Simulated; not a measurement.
# Ni4P4S4Se, PBE: a self-consistent calculation at fixed positions

Program: an electronic-structure code (development build), plane waves with its own PAW datasets. The cell is a crystal's, with a point defect. It was generated, and needn't be a real material.

## Input

Lengths are in Å, energies in eV and positions fractional. Keys for the starting density, mixing and convergence are left out.

```yaml
crystal:
  lattice:
    - [5.957575, -0.006562, 0.012987]
    - [-0.006562, 5.984731, -0.001864]
    - [0.012987, -0.001864, 5.971085]
  atoms:
    - { symbol: Ni, position: [0.973131, 0.984422, 0.007416] }
    - { symbol: Ni, position: [0.484195, 0.019942, 0.485892] }
    - { symbol: Ni, position: [0.491124, 0.492249, 0.009895] }
    - { symbol: Ni, position: [0.96797, 0.480522, 0.500853] }
    - { symbol: P, position: [0.605401, 0.569286, 0.594959] }
    - { symbol: P, position: [0.88577, 0.393889, 0.118267] }
    - { symbol: P, position: [0.083225, 0.909413, 0.352518] }
    - { symbol: P, position: [0.401751, 0.094457, 0.871149] }
    - { symbol: S, position: [0.392839, 0.400493, 0.434358] }
    - { symbol: S, position: [0.120727, 0.614327, 0.908291] }
    - { symbol: S, position: [0.876656, 0.120914, 0.607966] }
    - { symbol: S, position: [0.635235, 0.88077, 0.131348] }
    - { symbol: Se, position: [0.777473, 0.716712, 0.919825] }
kpoints:
  mp_grid: { grid: [3, 3, 3], shift: [0.0, 0.5, 0.5] }
magnetization:
  spin_polarized: false
scf:
  occupations: { method: fermi_dirac, width: 0.0257 }
  lower_state_search: "off"
hamiltonian:
  pseudopotentials: { kind: paw }
  xc: pbe
basis:
  ecutwfc: 420
```

## Result

- Free energy: -35451.1485 eV per cell, -2727.0114 eV per atom (its zero depends on the PAW datasets)
- Energy extrapolated to zero smearing: -35451.1392 eV per cell
- Valence electrons: 132
- k-points at the start of the run: 14
- Spin: not polarised

Electrons near each atom are the smooth valence density's integral over a sphere (radii in Å: Ni 1.38, P 1.39, S 1.32, Se 1.40). The spheres may overlap, only waves up to 11 Å⁻¹ are summed, and the values aren't ionic charges.

| Atom | Electrons |
|---|---|
| Ni 1 | 18.30 |
| Ni 2 | 17.49 |
| Ni 3 | 17.71 |
| Ni 4 | 17.62 |
| P 5 | 5.08 |
| P 6 | 4.53 |
| P 7 | 4.36 |
| P 8 | 4.19 |
| S 9 | 5.64 |
| S 10 | 5.54 |
| S 11 | 5.30 |
| S 12 | 6.16 |
| Se 13 | 16.71 |

Long-wave Fourier components of the smooth valence density, as its integral over the cell times exp(-iG·r), in electrons:

| h k l | d, Å | Re | Im |
|---|---|---|---|
| 0 1 0 | 5.985 | -3.62 | 10.1 |
| 0 0 1 | 5.971 | 11.5 | 3.17 |
| 1 0 0 | 5.957 | 2.02 | 18.9 |
| 0 1 -1 | 4.228 | 2.92 | 22.4 |
| 1 -1 0 | 4.227 | 12.9 | -6.34 |
| 1 0 1 | 4.227 | -1.40 | 13.2 |
| 0 1 1 | 4.226 | -5.75 | 15.9 |
| 1 1 0 | 4.218 | -11.0 | 3.32 |
| 1 0 -1 | 4.208 | 8.49 | 8.15 |
| 1 -1 1 | 3.456 | 58.9 | 4.58 |
| 1 1 1 | 3.449 | 36.5 | 4.43 |
| 1 -1 -1 | 3.444 | 54.3 | -1.80 |
| 1 1 -1 | 3.441 | 36.4 | 13.9 |
| 0 2 0 | 2.992 | 47.5 | -0.24 |

This state isn't known to be the ground state.
